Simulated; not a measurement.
# B3Pt6Nd3, r2SCAN: a self-consistent calculation at fixed positions

Program: an electronic-structure code (development build), plane waves with its own PAW datasets. The cell is a slab in vacuum. It was generated, and needn't be a real material.

## Input

Lengths are in Å, energies in eV and positions fractional. Keys for the starting density, mixing and convergence are left out.

```yaml
crystal:
  lattice:
    - [7.868607, 0.0, 0.0]
    - [-0.247132, 14.423609, 0.0]
    - [0.0, 0.0, 12.287622]
  atoms:
    - { symbol: B, position: [0.510363, 0.800901, 0.128526] }
    - { symbol: B, position: [0.823525, 0.62944, 0.049051] }
    - { symbol: B, position: [0.160511, 0.292654, 0.117571] }
    - { symbol: Pt, position: [0.003791, 0.207852, 0.010529] }
    - { symbol: Pt, position: [0.311723, 0.183232, 0.127929] }
    - { symbol: Pt, position: [0.647623, 0.730724, 0.014438] }
    - { symbol: Pt, position: [0.991734, 0.019831, 0.06812] }
    - { symbol: Pt, position: [0.32956, 0.409563, 0.119879] }
    - { symbol: Pt, position: [0.668963, 0.505577, 0.089217] }
    - { symbol: Nd, position: [0.990116, 0.802829, 0.118292] }
    - { symbol: Nd, position: [0.336611, 0.620849, 0.058416] }
    - { symbol: Nd, position: [0.65267, 0.296535, 0.119545] }
kpoints:
  mp_grid: { grid: [3, 2, 1], shift: [0.5, 0.0, 0.0] }
magnetization:
  spin_polarized: false
scf:
  occupations: { method: fermi_dirac }
  lower_state_search: standard
hamiltonian:
  pseudopotentials: { kind: paw }
  xc: r2scan
basis:
  ecutwfc: 500
```

## Result

- Free energy: -97702.3950 eV per cell, -8141.8662 eV per atom (its zero depends on the PAW datasets)
- Energy extrapolated to zero smearing: -97701.6895 eV per cell
- Valence electrons: 159
- k-points at the start of the run: 4
- Spin: not polarised

Electrons near each atom are the smooth valence density's integral over a sphere (radii in Å: B 1.15, Pt 1.40, Nd 1.40). The spheres may overlap, only waves up to 11 Å⁻¹ are summed, and the values aren't ionic charges.

| Atom | Electrons |
|---|---|
| B 1 | 2.30 |
| B 2 | 2.50 |
| B 3 | 2.77 |
| Pt 4 | 16.81 |
| Pt 5 | 16.91 |
| Pt 6 | 17.11 |
| Pt 7 | 16.67 |
| Pt 8 | 16.88 |
| Pt 9 | 16.85 |
| Nd 10 | 11.42 |
| Nd 11 | 11.44 |
| Nd 12 | 11.38 |

Long-wave Fourier components of the smooth valence density, as the integral over the cell of the density times exp(-iG·r), in electrons:

| h k l | d, Å | Re | Im |
|---|---|---|---|
| 0 1 0 | 14.424 | -16.2 | -15.8 |
| 0 0 1 | 12.288 | 129 | -71.1 |
| 0 1 1 | 9.354 | -26.1 | 1.49 |
| 0 1 -1 | 9.354 | 1.87 | -19.0 |
| 1 0 0 | 7.867 | -0.42 | -1.17 |
| 0 2 0 | 7.212 | -24.1 | -12.4 |
| 1 -1 0 | 6.957 | 66.2 | 2.31 |
| 1 1 0 | 6.858 | 17.4 | -13.4 |
| 1 0 1 | 6.626 | -5.93 | 10.2 |
| 1 0 -1 | 6.626 | 12.1 | -3.08 |
| 0 2 1 | 6.220 | -15.5 | -9.87 |
| 0 2 -1 | 6.220 | -23.8 | -20.3 |
| 0 0 2 | 6.144 | 61.4 | -99.4 |
| 1 -1 1 | 6.054 | 40.9 | -19.6 |

This state isn't known to be the ground state. Spin polarisation was switched off, and a magnetic state may lie much lower.
